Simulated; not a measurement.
# Eu2Li2S2, PBE: a self-consistent calculation at fixed positions

Program: an electronic-structure code (development build), plane waves with its own PAW datasets. The cell is a known structure type with other elements put in, at an estimated volume. It was generated, and needn't be a real material.

## Input

Lengths are in Å, energies in eV and positions fractional. Keys for the starting density, mixing and convergence are left out.

```yaml
crystal:
  lattice:
    - [1.77783467, 3.07929502, 0.0]
    - [-1.77783467, 3.07929502, 0.0]
    - [0.0, 0.0, 11.62793273]
  atoms:
    - { symbol: Eu, position: [0.0, 0.0, 4.0e-05], spin: 7.0 }
    - { symbol: Eu, position: [0.0, 0.0, 0.50004], spin: 7.0 }
    - { symbol: Li, position: [0.3333, 0.3334, 0.2466] }
    - { symbol: Li, position: [0.6666, 0.6667, 0.7466] }
    - { symbol: S, position: [0.6667, 0.6666, 0.098] }
    - { symbol: S, position: [0.3334, 0.3333, 0.598] }
kpoints:
  mp_grid: { grid: [6, 6, 2], shift: [0.0, 0.0, 0.0] }
magnetization:
  spin_polarized: true
scf:
  occupations: { method: fermi_dirac, width: 0.0142 }
hamiltonian:
  pseudopotentials: { kind: paw }
  xc: pbe
basis:
  ecutwfc: 420
```

## Result

- Free energy: -19748.6229 eV per cell, -3291.4371 eV per atom (its zero depends on the PAW datasets)
- Energy extrapolated to zero smearing: -19748.6216 eV per cell
- Valence electrons: 52
- k-points at the start of the run: 26
- Spin: collinear
- Total spin moment of the cell: about 14.0 μB

Electrons near each atom are the smooth valence density's integral over a sphere (radii in Å: Eu 1.40, Li 1.40, S 1.32). The spheres may overlap, only waves up to 11 Å⁻¹ are summed, and the values aren't ionic charges. The spin moments are the program's own, from other spheres that don't overlap.

| Atom | Electrons | Spin moment, μB |
|---|---|---|
| Eu 1 | 15.39 | 6.39 |
| Eu 2 | 15.39 | 6.39 |
| Li 3 | 2.54 | 0.01 |
| Li 4 | 2.54 | 0.01 |
| S 5 | 5.87 | -0.03 |
| S 6 | 5.87 | -0.03 |

Long-wave Fourier components of the smooth valence density, as its integral over the cell times exp(-iG·r), in electrons:

| h k l | d, Å | Re | Im |
|---|---|---|---|
| 0 0 2 | 5.814 | 26.8 | -9.46 |
| 0 1 0 | 3.079 | 15.2 | 0.00 |
| 1 0 0 | 3.079 | 15.2 | 0.00 |
| 1 1 0 | 3.079 | 15.2 | 0.00 |
| 0 1 1 | 2.977 | -0.51 | 3.76 |
| 0 1 -1 | 2.977 | 0.50 | 3.76 |
| 1 0 1 | 2.977 | -0.50 | 3.76 |
| 1 0 -1 | 2.977 | 0.51 | 3.76 |
| 1 1 1 | 2.977 | 0.50 | -3.76 |
| 1 1 -1 | 2.977 | -0.50 | -3.76 |
| 0 0 4 | 2.907 | 18.5 | -3.23 |
| 0 1 2 | 2.721 | 18.7 | 2.18 |
| 0 1 -2 | 2.721 | 18.7 | -2.18 |
| 1 0 2 | 2.721 | 18.7 | 2.18 |

This state isn't known to be the ground state.
